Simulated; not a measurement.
# Se3, a composed functional: a self-consistent calculation at fixed positions

Program: an electronic-structure code (development build), plane waves with its own PAW datasets. The cell matches entry 9011648 of the Crystallography Open Database, at 1.009 times its volume per atom.

## Input

Lengths are in Å, energies in eV and positions fractional. Keys for the starting density, mixing and convergence are left out.

```yaml
crystal:
  lattice:
    - [4.38149325, 0.0, 0.0]
    - [-2.19074662, 3.7944855, 0.0]
    - [0.0, 0.0, 4.97331583]
  atoms:
    - { symbol: Se, position: [0.2254, 0.0, 0.33333] }
    - { symbol: Se, position: [0.0, 0.2254, 0.66666] }
    - { symbol: Se, position: [0.7746, 0.7746, 0.0] }
kpoints:
  mp_grid: { grid: [3, 3, 2], shift: [0, 0, 0] }
magnetization:
  spin_polarized: false
scf:
  occupations: { method: fermi_dirac }
hamiltonian:
  pseudopotentials: { kind: paw }
  xc:
    exchange: hjs_pbesol
    correlation: pbesol
    exx: { coeff: 0.219, omega: 0.201 }
basis:
  ecutwfc: 420
```

## Result

The hybrid ran on the mesh above. Its free energy and density were then corrected to a 5×5×4 mesh, by adding the change that a PBEsol run showed between the two meshes.

- Free energy: -16309.5900 eV per cell, -5436.5300 eV per atom (its zero depends on the PAW datasets)
- Valence electrons: 48
- k-points at the start of the run: 6
- Spin: not polarised

Electrons near each atom are the smooth valence density's integral over a sphere (radii in Å: Se 1.40). The spheres may overlap, only waves up to 11 Å⁻¹ are summed, and the values aren't ionic charges.

| Atom | Electrons |
|---|---|
| Se 1 | 14.92 |
| Se 2 | 14.92 |
| Se 3 | 14.92 |

Long-wave Fourier components of the smooth valence density, as its integral over the cell times exp(-iG·r), in electrons:

| h k l | d, Å | Re | Im |
|---|---|---|---|
| 0 1 0 | 3.795 | 16.0 | 0.00 |
| 1 0 0 | 3.795 | 16.0 | 0.00 |
| 1 -1 0 | 3.795 | 16.0 | 0.00 |
| 0 1 1 | 3.017 | 4.64 | 8.04 |
| 0 1 -1 | 3.017 | -13.9 | 24.0 |
| 1 -1 1 | 3.017 | -9.29 | 0.00 |
| 1 -1 -1 | 3.017 | 27.7 | 0.00 |
| 1 0 1 | 3.017 | -13.9 | 24.0 |
| 1 0 -1 | 3.017 | 4.64 | 8.04 |
| 1 1 0 | 2.191 | -5.52 | -14.0 |
| 1 -2 0 | 2.191 | -5.52 | -14.0 |
| 2 -1 0 | 2.191 | -5.52 | 14.0 |
| 0 1 2 | 2.080 | -10.4 | 18.0 |
| 0 1 -2 | 2.080 | 3.61 | 6.26 |

This state isn't known to be the ground state.
